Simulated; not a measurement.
# Zn4P4, a composed functional: a self-consistent calculation at fixed positions

Program: an electronic-structure code (development build), plane waves with its own PAW datasets. The cell is a known structure type with other elements put in, at an estimated volume. It was generated, and needn't be a real material.

## Input

Lengths are in Å, energies in eV and positions fractional. Keys for the starting density, mixing and convergence are left out.

```yaml
crystal:
  lattice:
    - [4.555018, 0.0, 0.0]
    - [0.0, 4.555018, 0.0]
    - [0.0, 0.0, 4.555018]
  atoms:
    - { symbol: Zn, position: [0.5, 0.0, 0.0] }
    - { symbol: Zn, position: [0.0, 0.0, 0.5] }
    - { symbol: Zn, position: [0.0, 0.5, 0.0] }
    - { symbol: Zn, position: [0.5, 0.5, 0.5] }
    - { symbol: P, position: [0.0, 0.0, 0.0] }
    - { symbol: P, position: [0.0, 0.5, 0.5] }
    - { symbol: P, position: [0.5, 0.5, 0.0] }
    - { symbol: P, position: [0.5, 0.0, 0.5] }
kpoints:
  mp_grid: { grid: [4, 4, 4], shift: [0.0, 0.0, 0.0] }
magnetization:
  spin_polarized: false
scf:
  occupations: { method: fermi_dirac }
  lower_state_search: "off"
hamiltonian:
  pseudopotentials: { kind: paw }
  xc: { exchange: r2scan, correlation: pbe }
basis:
  ecutwfc: 500
```

## Result

- Free energy: -16332.6026 eV per cell, -2041.5753 eV per atom (its zero depends on the PAW datasets)
- Energy extrapolated to zero smearing: -16332.5792 eV per cell
- Valence electrons: 68
- k-points at the start of the run: 10
- Spin: not polarised

Electrons near each atom are the smooth valence density's integral over a sphere (radii in Å: Zn 1.40, P 1.39). The spheres may overlap, only waves up to 11 Å⁻¹ are summed, and the values aren't ionic charges.

| Atom | Electrons |
|---|---|
| Zn 1 | 12.31 |
| Zn 2 | 12.31 |
| Zn 3 | 12.31 |
| Zn 4 | 12.31 |
| P 5 | 5.13 |
| P 6 | 5.13 |
| P 7 | 5.13 |
| P 8 | 5.13 |

Long-wave Fourier components of the smooth valence density, as its integral over the cell times exp(-iG·r), in electrons:

| h k l | d, Å | Re | Im |
|---|---|---|---|
| 1 1 1 | 2.630 | -25.9 | 0.00 |
| 1 1 -1 | 2.630 | -25.9 | 0.00 |
| 1 -1 1 | 2.630 | -25.9 | 0.00 |
| 1 -1 -1 | 2.630 | -25.9 | 0.00 |
| 0 0 2 | 2.277 | 31.2 | 0.00 |
| 0 2 0 | 2.277 | 31.2 | 0.00 |
| 2 0 0 | 2.277 | 31.2 | 0.00 |
| 0 2 2 | 1.610 | 20.1 | 0.00 |
| 0 2 -2 | 1.610 | 20.1 | 0.00 |
| 2 0 2 | 1.610 | 20.1 | 0.00 |
| 2 0 -2 | 1.610 | 20.1 | 0.00 |
| 2 2 0 | 1.610 | 20.1 | 0.00 |
| 2 -2 0 | 1.610 | 20.1 | 0.00 |

This state isn't known to be the ground state.
